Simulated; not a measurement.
# Si2SmAg2, PBE with spin-orbit coupling: a self-consistent calculation at fixed positions

Program: an electronic-structure code (development build), plane waves with its own PAW datasets. The cell is strained, with displaced atoms. It was generated, and needn't be a real material.

## Input

Lengths are in Å, energies in eV and positions fractional. Keys for the starting density, mixing and convergence are left out.

```yaml
crystal:
  lattice:
    - [0.009182, 4.357392, -0.059292]
    - [4.007293, 0.009182, -0.025844]
    - [2.041371, 2.259304, -5.348052]
  atoms:
    - { symbol: Si, position: [0.387809, 0.355396, 0.263844] }
    - { symbol: Si, position: [0.605651, 0.65054, 0.745718] }
    - { symbol: Sm, position: [0.998994, 0.984943, 0.022086], spin: 5, spin_axis: [0.00211, 0.99991, -0.01361] }
    - { symbol: Ag, position: [0.772007, 0.235444, 0.504563] }
    - { symbol: Ag, position: [0.248789, 0.765404, 0.520227] }
kpoints:
  mp_grid: { grid: [5, 5, 4], shift: [0.5, 0.5, 0.5] }
magnetization:
  noncollinear: true
  spin_orbit: true
scf:
  occupations: { method: fermi_dirac }
hamiltonian:
  pseudopotentials: { kind: paw_fr }
  xc: pbe
basis:
  ecutwfc: 420
```

## Result

- Free energy: -24711.2473 eV per cell, -4942.2495 eV per atom (its zero depends on the PAW datasets)
- Energy extrapolated to zero smearing: -24711.1147 eV per cell
- Valence electrons: 62
- k-points at the start of the run: 100
- Spin: spinor wavefunctions
- Total spin moment of the cell: about (-0.1, 5.1, -2.4) μB

Electrons near each atom are the smooth valence density's integral over a sphere (radii in Å: Si 1.40, Sm 1.40, Ag 1.40). The spheres may overlap, only waves up to 11 Å⁻¹ are summed, and the values aren't ionic charges. The spin moments are the program's own, under a smooth weight round each atom that overlaps its neighbours', so an atom can show some of a neighbour's spin and they needn't add up to the total.

| Atom | Electrons | Spin moment (x, y, z), μB |
|---|---|---|
| Si 1 | 3.56 | 0.00, -0.01, 0.01 |
| Si 2 | 3.63 | 0.00, -0.01, 0.01 |
| Sm 3 | 13.72 | -0.06, 4.68, -2.25 |
| Ag 4 | 18.49 | 0.00, 0.00, 0.00 |
| Ag 5 | 18.48 | 0.00, -0.01, 0.00 |

Long-wave Fourier components of the smooth valence density, as the integral over the cell of the density times exp(-iG·r), in electrons:

| h k l | d, Å | Re | Im |
|---|---|---|---|
| 0 0 1 | 5.304 | -20.4 | 0.80 |
| 1 0 1 | 4.070 | 7.89 | -1.34 |
| 1 0 0 | 3.991 | 10.0 | -0.14 |
| 0 1 1 | 3.764 | 3.63 | 0.01 |
| 0 1 0 | 3.733 | 11.0 | 1.03 |
| 1 1 1 | 2.955 | -14.0 | 3.25 |
| 1 -1 0 | 2.943 | -14.0 | 0.88 |
| 1 0 2 | 2.784 | 8.65 | -2.09 |
| 1 0 -1 | 2.708 | 5.95 | 1.15 |
| 0 1 2 | 2.668 | 12.9 | -2.17 |
| 0 0 2 | 2.652 | 28.3 | -5.54 |
| 0 1 -1 | 2.635 | 7.47 | 1.69 |
| 1 1 2 | 2.613 | 29.1 | -6.28 |
| 1 -1 1 | 2.584 | 28.7 | -4.78 |

This state isn't known to be the ground state. An open f shell has many self-consistent states, and a run often ends in a higher one.
